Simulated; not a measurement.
# TlO, PBE: a self-consistent calculation at fixed positions

Program: an electronic-structure code (development build), plane waves with its own PAW datasets. The system is an isolated atom, molecule or cluster in a periodic box.

## Input

Lengths are in Å, energies in eV and positions fractional. Keys for the starting density, mixing and convergence are left out.

```yaml
crystal:
  lattice:
    - [13.420667, 0.0, 0.0]
    - [0.0, 12.030386, 0.0]
    - [0.0, 0.0, 11.477056]
  atoms:
    - { symbol: Tl, position: [0.052692, 0.363292, 0.018225] }
    - { symbol: O, position: [0.172052, 0.417156, 0.191803] }
kpoints:
  mp_grid: { grid: [1, 1, 1], shift: [0.0, 0.0, 0.0] }
magnetization:
  spin_polarized: false
scf:
  occupations: { method: fermi_dirac }
  lower_state_search: "off"
hamiltonian:
  pseudopotentials: { kind: paw }
  xc: pbe
basis:
  ecutwfc: 420
```

## Result

- Free energy: -12006.7413 eV per cell, -6003.3707 eV per atom (its zero depends on the PAW datasets)
- Energy extrapolated to zero smearing: -12006.6136 eV per cell
- Valence electrons: 19
- k-points at the start of the run: 1
- Spin: not polarised

Electrons near each atom are the smooth valence density's integral over a sphere (radii in Å: Tl 1.40, O 0.95). The spheres may overlap, only waves up to 11 Å⁻¹ are summed, and the values aren't ionic charges.

| Atom | Electrons |
|---|---|
| Tl 1 | 11.08 |
| O 2 | 5.23 |

Long-wave Fourier components of the smooth valence density, as its integral over the cell times exp(-iG·r), in electrons:

| h k l | d, Å | Re | Im |
|---|---|---|---|
| 1 0 0 | 13.421 | 14.4 | -9.53 |
| 0 1 0 | 12.030 | -13.3 | -12.2 |
| 0 0 1 | 11.477 | 14.1 | -7.23 |
| 1 1 0 | 8.958 | -15.2 | -2.57 |
| 1 -1 0 | 8.958 | -4.13 | 17.0 |
| 1 0 1 | 8.723 | 6.32 | -9.55 |
| 1 0 -1 | 8.723 | 17.4 | -1.73 |
| 0 1 1 | 8.304 | -13.1 | -3.88 |
| 0 1 -1 | 8.304 | -5.51 | -15.5 |
| 1 1 1 | 7.062 | -8.88 | 1.42 |
| 1 1 -1 | 7.062 | -13.7 | -10.3 |
| 1 -1 1 | 7.062 | 2.72 | 12.6 |
| 1 -1 -1 | 7.062 | -10.8 | 12.1 |
| 2 0 0 | 6.710 | 5.33 | -11.6 |

This state isn't known to be the ground state.
